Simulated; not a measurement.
# As2MnCo, PBEsol: a self-consistent calculation at fixed positions

Program: an electronic-structure code (development build), plane waves with its own PAW datasets. The cell is a known structure type with other elements put in, then strained and with its atoms displaced. It was generated, and needn't be a real material.

## Input

Lengths are in Å, energies in eV and positions fractional. Keys for the starting density, mixing and convergence are left out.

```yaml
crystal:
  lattice:
    - [-0.000788, 3.016669, 3.013326]
    - [3.02812, -0.008904, 3.021442]
    - [3.034419, 3.031084, -0.015203]
  atoms:
    - { symbol: As, position: [0.244804, 0.311148, 0.210515] }
    - { symbol: As, position: [0.717883, 0.854667, 0.720571] }
    - { symbol: Mn, position: [0.526015, 0.561489, 0.470856] }
    - { symbol: Co, position: [0.967058, 0.053153, 0.91901] }
kpoints:
  mp_grid: { grid: [5, 5, 5], shift: [0.0, 0.5, 0.5] }
magnetization:
  spin_polarized: false
scf:
  occupations: { method: fermi_dirac }
  lower_state_search: "off"
hamiltonian:
  pseudopotentials: { kind: paw }
  xc: pbesol
basis:
  ecutwfc: 420
```

## Result

- Free energy: -18587.0075 eV per cell, -4646.7519 eV per atom (its zero depends on the PAW datasets)
- Energy extrapolated to zero smearing: -18586.9125 eV per cell
- Valence electrons: 62
- k-points at the start of the run: 63
- Spin: not polarised

Electrons near each atom are the smooth valence density's integral over a sphere (radii in Å: As 1.40, Mn 1.40, Co 1.39). The spheres may overlap, only waves up to 11 Å⁻¹ are summed, and the values aren't ionic charges.

| Atom | Electrons |
|---|---|
| As 1 | 14.23 |
| As 2 | 14.29 |
| Mn 3 | 14.69 |
| Co 4 | 16.84 |

Long-wave Fourier components of the smooth valence density, as its integral over the cell times exp(-iG·r), in electrons:

| h k l | d, Å | Re | Im |
|---|---|---|---|
| 0 0 1 | 3.511 | 1.31 | 4.70 |
| 0 1 0 | 3.501 | 4.86 | -1.65 |
| 1 0 0 | 3.488 | 0.19 | 4.45 |
| 1 1 1 | 3.487 | 0.14 | 9.50 |
| 0 1 1 | 3.032 | 3.79 | 6.11 |
| 1 0 1 | 3.028 | 1.01 | 1.93 |
| 1 1 0 | 3.025 | 3.00 | 0.84 |
| 0 1 -1 | 2.148 | 24.8 | -22.1 |
| 1 1 2 | 2.144 | 29.4 | 6.89 |
| 1 0 -1 | 2.144 | 32.3 | -7.26 |
| 1 -1 0 | 2.141 | 28.4 | 15.8 |
| 1 2 1 | 2.139 | 27.2 | -14.6 |
| 2 1 1 | 2.132 | 30.4 | 0.53 |
| 1 0 2 | 1.831 | -3.43 | 7.13 |

This state isn't known to be the ground state.
